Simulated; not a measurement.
# La3Ni2N3B2, a composed functional: a self-consistent calculation at fixed positions

Program: an electronic-structure code (development build), plane waves with its own PAW datasets. The cell is strained, with displaced atoms. It was generated, and needn't be a real material.

## Input

Lengths are in Å, energies in eV and positions fractional. Keys for the starting density, mixing and convergence are left out.

```yaml
crystal:
  lattice:
    - [-0.0103, 3.741162, -0.008947]
    - [3.672518, -0.0103, 0.014418]
    - [1.791363, 1.890096, -10.297772]
  atoms:
    - { symbol: La, position: [0.365687, 0.372495, 0.25693] }
    - { symbol: La, position: [0.638957, 0.625708, 0.751209] }
    - { symbol: Ni, position: [0.220406, 0.76305, 0.5112] }
    - { symbol: Ni, position: [0.761139, 0.216182, 0.512012] }
    - { symbol: "N", position: [0.120028, 0.121182, 0.754916] }
    - { symbol: "N", position: [0.894608, 0.889047, 0.24334] }
    - { symbol: La, position: [0.017541, 0.98615, 0.013979] }
    - { symbol: "N", position: [0.500378, 0.494002, 0.007595] }
    - { symbol: B, position: [0.229369, 0.180603, 0.626494] }
    - { symbol: B, position: [0.810334, 0.827824, 0.384078] }
kpoints:
  mp_grid: { grid: [4, 4, 1], shift: [0, 0, 0] }
magnetization:
  spin_polarized: false
scf:
  occupations: { method: fermi_dirac }
hamiltonian:
  pseudopotentials: { kind: paw }
  xc: { preset: r2scan0, exx: 0.137 }
basis:
  ecutwfc: 500
```

## Result

The hybrid ran on the mesh above. Its free energy and density were then corrected to a 5×5×2 mesh, by adding the change that an r2SCAN run showed between the two meshes.

- Free energy: -31958.4126 eV per cell, -3195.8413 eV per atom (its zero depends on the PAW datasets)
- Valence electrons: 90
- k-points at the start of the run: 10
- Spin: not polarised

Electrons near each atom are the smooth valence density's integral over a sphere (radii in Å: La 1.40, Ni 1.38, N 1.02, B 1.15). The spheres may overlap, only waves up to 11 Å⁻¹ are summed, and the values aren't ionic charges.

| Atom | Electrons |
|---|---|
| La 1 | 8.31 |
| La 2 | 8.30 |
| Ni 3 | 17.94 |
| Ni 4 | 17.97 |
| N 5 | 5.21 |
| N 6 | 5.14 |
| La 7 | 8.33 |
| N 8 | 4.79 |
| B 9 | 3.78 |
| B 10 | 3.30 |

Long-wave Fourier components of the smooth valence density, as its integral over the cell times exp(-iG·r), in electrons:

| h k l | d, Å | Re | Im |
|---|---|---|---|
| 0 0 1 | 10.300 | -24.3 | 1.58 |
| 0 0 2 | 5.150 | 20.6 | -5.85 |
| 1 0 1 | 3.684 | -3.62 | -0.96 |
| 1 0 0 | 3.678 | 4.95 | -0.68 |
| 0 1 0 | 3.620 | 5.64 | 0.30 |
| 0 1 1 | 3.611 | -3.96 | 0.02 |
| 0 0 3 | 3.433 | -17.9 | 4.18 |
| 1 0 2 | 3.292 | 2.61 | -0.92 |
| 1 0 -1 | 3.279 | -2.75 | -0.17 |
| 0 1 -1 | 3.249 | -4.38 | 0.25 |
| 0 1 2 | 3.228 | 3.65 | -0.45 |
| 1 0 3 | 2.776 | -1.36 | -1.08 |
| 1 0 -2 | 2.763 | 4.57 | 0.88 |
| 0 1 -2 | 2.752 | 5.45 | 1.89 |

This state isn't known to be the ground state.
